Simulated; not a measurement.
# Se4VMo2, BLYP with spin-orbit coupling: a self-consistent calculation at fixed positions

Program: an electronic-structure code (development build), plane waves with its own PAW datasets. The cell is a known structure type with other elements put in, then strained and with its atoms displaced. It was generated, and needn't be a real material.

## Input

Lengths are in Å, energies in eV and positions fractional. Keys for the starting density, mixing and convergence are left out.

```yaml
crystal:
  lattice:
    - [0.017548, 3.43457, 0.008285]
    - [6.302056, 0.03226, 0.002923]
    - [-2.831307, 1.687841, -6.182297]
  atoms:
    - { symbol: Se, position: [0.298334, 0.981212, 0.268045] }
    - { symbol: Se, position: [0.614846, 0.072525, 0.753691] }
    - { symbol: V, position: [0.994887, 0.033706, 0.054556], spin: 2, spin_axis: [-0.40412, 0.24091, -0.88241] }
    - { symbol: Se, position: [0.856981, 0.447096, 0.200655] }
    - { symbol: Se, position: [0.189708, 0.515127, 0.787355] }
    - { symbol: Mo, position: [0.276331, 0.677525, 0.431974], spin: 2, spin_axis: [-0.40412, 0.24091, -0.88241] }
    - { symbol: Mo, position: [0.733111, 0.339647, 0.561803], spin: 2, spin_axis: [-0.40412, 0.24091, -0.88241] }
kpoints:
  mp_grid: { grid: [5, 3, 3], shift: [0.5, 0.0, 0.0] }
magnetization:
  noncollinear: true
  spin_orbit: true
scf:
  occupations: { method: fermi_dirac }
hamiltonian:
  pseudopotentials: { kind: paw_fr }
  xc: blyp
basis:
  ecutwfc: 420
```

## Result

- Free energy: -34779.8546 eV per cell, -4968.5507 eV per atom (its zero depends on the PAW datasets)
- Energy extrapolated to zero smearing: -34779.7565 eV per cell
- Valence electrons: 105
- k-points at the start of the run: 45
- Spin: spinor wavefunctions
- Total spin moment of the cell: about (-1.6, -0.1, -1.2) μB

Electrons near each atom are the smooth valence density's integral over a sphere (radii in Å: Se 1.40, V 1.40, Mo 1.40). The spheres may overlap, only waves up to 11 Å⁻¹ are summed, and the values aren't ionic charges. The spin moments are the program's own, under a smooth weight round each atom that overlaps its neighbours', so an atom can show some of a neighbour's spin and they needn't add up to the total.

| Atom | Electrons | Spin moment (x, y, z), μB |
|---|---|---|
| Se 1 | 15.45 | -0.03, 0.00, -0.02 |
| Se 2 | 15.11 | 0.00, 0.00, 0.00 |
| V 3 | 12.43 | -1.15, -0.10, -0.87 |
| Se 4 | 15.49 | -0.02, 0.00, -0.01 |
| Se 5 | 15.64 | 0.00, 0.00, 0.00 |
| Mo 6 | 12.70 | -0.15, -0.02, -0.10 |
| Mo 7 | 13.10 | -0.02, 0.00, -0.02 |

Long-wave Fourier components of the smooth valence density, as its integral over the cell times exp(-iG·r), in electrons:

| h k l | d, Å | Re | Im |
|---|---|---|---|
| 0 0 1 | 6.185 | -4.69 | -3.90 |
| 0 1 0 | 5.726 | -1.06 | -9.62 |
| 0 1 -1 | 5.500 | 2.63 | 2.05 |
| 0 1 1 | 3.531 | 16.7 | -8.48 |
| 0 1 -2 | 3.373 | 13.6 | 5.33 |
| 1 0 0 | 3.313 | 5.92 | -4.69 |
| 1 0 1 | 3.305 | 7.68 | -9.05 |
| 0 2 -1 | 3.147 | 5.74 | 0.33 |
| 0 0 2 | 3.092 | -23.6 | -3.53 |
| 1 1 0 | 3.028 | 9.88 | -3.26 |
| 1 -1 1 | 3.002 | -8.07 | -0.66 |
| 0 2 0 | 2.863 | 35.3 | -3.96 |
| 0 2 -2 | 2.750 | -42.2 | 4.02 |
| 1 1 1 | 2.741 | -42.9 | -4.27 |

This state isn't known to be the ground state.
